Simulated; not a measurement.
# O8Mo2Hg2, LDA: a self-consistent calculation at fixed positions

Program: an electronic-structure code (development build), plane waves with its own PAW datasets. The cell matches entry 2107005 of the Crystallography Open Database, at 1.025 times its volume per atom.

## Input

Lengths are in Å, energies in eV and positions fractional. Keys for the starting density, mixing and convergence are left out.

```yaml
crystal:
  lattice:
    - [5.68760966, 3.0525152, 0.0]
    - [5.68760966, -3.0525152, 0.0]
    - [1.96935879, 0.0, -4.80895917]
  atoms:
    - { symbol: O, position: [0.1888, 0.0076, 0.968] }
    - { symbol: O, position: [0.9924, 0.8112, 0.532] }
    - { symbol: O, position: [0.8112, 0.9924, 0.032] }
    - { symbol: O, position: [0.0076, 0.1888, 0.468] }
    - { symbol: O, position: [0.4782, 0.75, 0.5312] }
    - { symbol: O, position: [0.25, 0.5218, 0.9688] }
    - { symbol: O, position: [0.5218, 0.25, 0.4688] }
    - { symbol: O, position: [0.75, 0.4782, 0.0312] }
    - { symbol: Mo, position: [0.18801, 0.81199, 0.75] }
    - { symbol: Mo, position: [0.81199, 0.18801, 0.25] }
    - { symbol: Hg, position: [0.5, 0.0, 0.0] }
    - { symbol: Hg, position: [0.0, 0.5, 0.5] }
kpoints:
  mp_grid: { grid: [4, 4, 4], shift: [0.5, 0.5, 0.5] }
magnetization:
  spin_polarized: false
scf:
  occupations: { method: fermi_dirac }
  lower_state_search: "off"
hamiltonian:
  pseudopotentials: { kind: paw }
  xc: lda
basis:
  ecutwfc: 420
```

## Result

- Free energy: -41169.5634 eV per cell, -3430.7970 eV per atom (its zero depends on the PAW datasets)
- Energy extrapolated to zero smearing: -41169.5634 eV per cell
- Valence electrons: 116
- k-points at the start of the run: 20
- Spin: not polarised

Electrons near each atom are the smooth valence density's integral over a sphere (radii in Å: O 0.95, Mo 1.40, Hg 1.40). The spheres may overlap, only waves up to 11 Å⁻¹ are summed, and the values aren't ionic charges.

| Atom | Electrons |
|---|---|
| O 1 | 5.69 |
| O 2 | 5.69 |
| O 3 | 5.69 |
| O 4 | 5.69 |
| O 5 | 5.66 |
| O 6 | 5.66 |
| O 7 | 5.66 |
| O 8 | 5.66 |
| Mo 9 | 13.93 |
| Mo 10 | 13.93 |
| Hg 11 | 18.58 |
| Hg 12 | 18.58 |

Long-wave Fourier components of the smooth valence density, as its integral over the cell times exp(-iG·r), in electrons:

| h k l | d, Å | Re | Im |
|---|---|---|---|
| 0 1 0 | 5.281 | 12.5 | 0.00 |
| 1 0 0 | 5.281 | 12.5 | 0.00 |
| 1 1 0 | 5.263 | -1.36 | 0.00 |
| 0 1 1 | 3.949 | 4.73 | 0.00 |
| 1 0 1 | 3.949 | -4.73 | 0.00 |
| 0 1 -1 | 3.260 | 41.7 | 0.00 |
| 1 0 -1 | 3.260 | -41.7 | 0.00 |
| 1 2 1 | 3.066 | -39.5 | 0.00 |
| 2 1 1 | 3.066 | 39.5 | 0.00 |
| 1 -1 0 | 3.053 | -31.1 | 0.00 |
| 1 2 0 | 3.042 | 7.95 | 0.00 |
| 2 1 0 | 3.042 | 7.95 | 0.00 |
| 0 2 0 | 2.641 | 14.8 | 0.00 |
| 2 0 0 | 2.641 | 14.8 | 0.00 |

This state isn't known to be the ground state.
